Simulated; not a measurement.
# Sr3Cr2O8, PBE: a self-consistent calculation at fixed positions

Program: an electronic-structure code (development build), plane waves with its own PAW datasets. The cell matches entry 2002131 of the Crystallography Open Database, at 1.030 times its volume per atom.

## Input

Lengths are in Å, energies in eV and positions fractional. Keys for the starting density, mixing and convergence are left out.

```yaml
crystal:
  lattice:
    - [2.808725, 4.864851, 0.0]
    - [-2.808725, 4.864851, 0.0]
    - [0.0, -3.243234, 6.807527]
  atoms:
    - { symbol: Sr, position: [0.0, 0.0, 0.0] }
    - { symbol: Sr, position: [0.203, 0.203, 0.609] }
    - { symbol: Sr, position: [0.797, 0.797, 0.391] }
    - { symbol: Cr, position: [0.405, 0.405, 0.215] }
    - { symbol: Cr, position: [0.595, 0.595, 0.785] }
    - { symbol: O, position: [0.323, 0.323, 0.969] }
    - { symbol: O, position: [0.677, 0.677, 0.031] }
    - { symbol: O, position: [0.733, 0.225, 0.691] }
    - { symbol: O, position: [0.733, 0.733, 0.691] }
    - { symbol: O, position: [0.225, 0.733, 0.691] }
    - { symbol: O, position: [0.267, 0.775, 0.309] }
    - { symbol: O, position: [0.775, 0.267, 0.309] }
    - { symbol: O, position: [0.267, 0.267, 0.309] }
kpoints:
  mp_grid: { grid: [4, 4, 3], shift: [0.0, 0.0, 0.5] }
magnetization:
  spin_polarized: false
scf:
  occupations: { method: fermi_dirac }
  lower_state_search: "off"
hamiltonian:
  pseudopotentials: { kind: paw }
  xc: pbe
basis:
  ecutwfc: 420
```

## Result

- Free energy: -21939.9572 eV per cell, -1687.6890 eV per atom (its zero depends on the PAW datasets)
- Energy extrapolated to zero smearing: -21939.7778 eV per cell
- Valence electrons: 106
- k-points at the start of the run: 17
- Spin: not polarised

Electrons near each atom are the smooth valence density's integral over a sphere (radii in Å: Sr 1.40, Cr 1.40, O 0.95). The spheres may overlap, only waves up to 11 Å⁻¹ are summed, and the values aren't ionic charges.

| Atom | Electrons |
|---|---|
| Sr 1 | 7.99 |
| Sr 2 | 8.04 |
| Sr 3 | 8.04 |
| Cr 4 | 15.58 |
| Cr 5 | 15.58 |
| O 6 | 5.69 |
| O 7 | 5.69 |
| O 8 | 5.65 |
| O 9 | 5.65 |
| O 10 | 5.65 |
| O 11 | 5.65 |
| O 12 | 5.65 |
| O 13 | 5.65 |

Long-wave Fourier components of the smooth valence density, as its integral over the cell times exp(-iG·r), in electrons:

| h k l | d, Å | Re | Im |
|---|---|---|---|
| 0 0 1 | 6.808 | -0.31 | 0.00 |
| 0 1 0 | 4.732 | -13.4 | 0.00 |
| 1 0 0 | 4.732 | -13.4 | 0.00 |
| 1 1 -1 | 4.732 | -13.4 | 0.00 |
| 0 1 -1 | 4.392 | 7.58 | 0.00 |
| 1 0 -1 | 4.392 | 7.58 | 0.00 |
| 1 1 0 | 4.392 | 7.58 | 0.00 |
| 0 1 1 | 3.522 | -16.6 | 0.00 |
| 1 0 1 | 3.522 | -16.6 | 0.00 |
| 1 1 -2 | 3.522 | -16.6 | 0.00 |
| 0 0 2 | 3.404 | -23.1 | 0.00 |
| 0 1 -2 | 3.128 | 20.4 | 0.00 |
| 1 0 -2 | 3.128 | 20.4 | 0.00 |
| 1 1 1 | 3.128 | 20.4 | 0.00 |

This state isn't known to be the ground state.
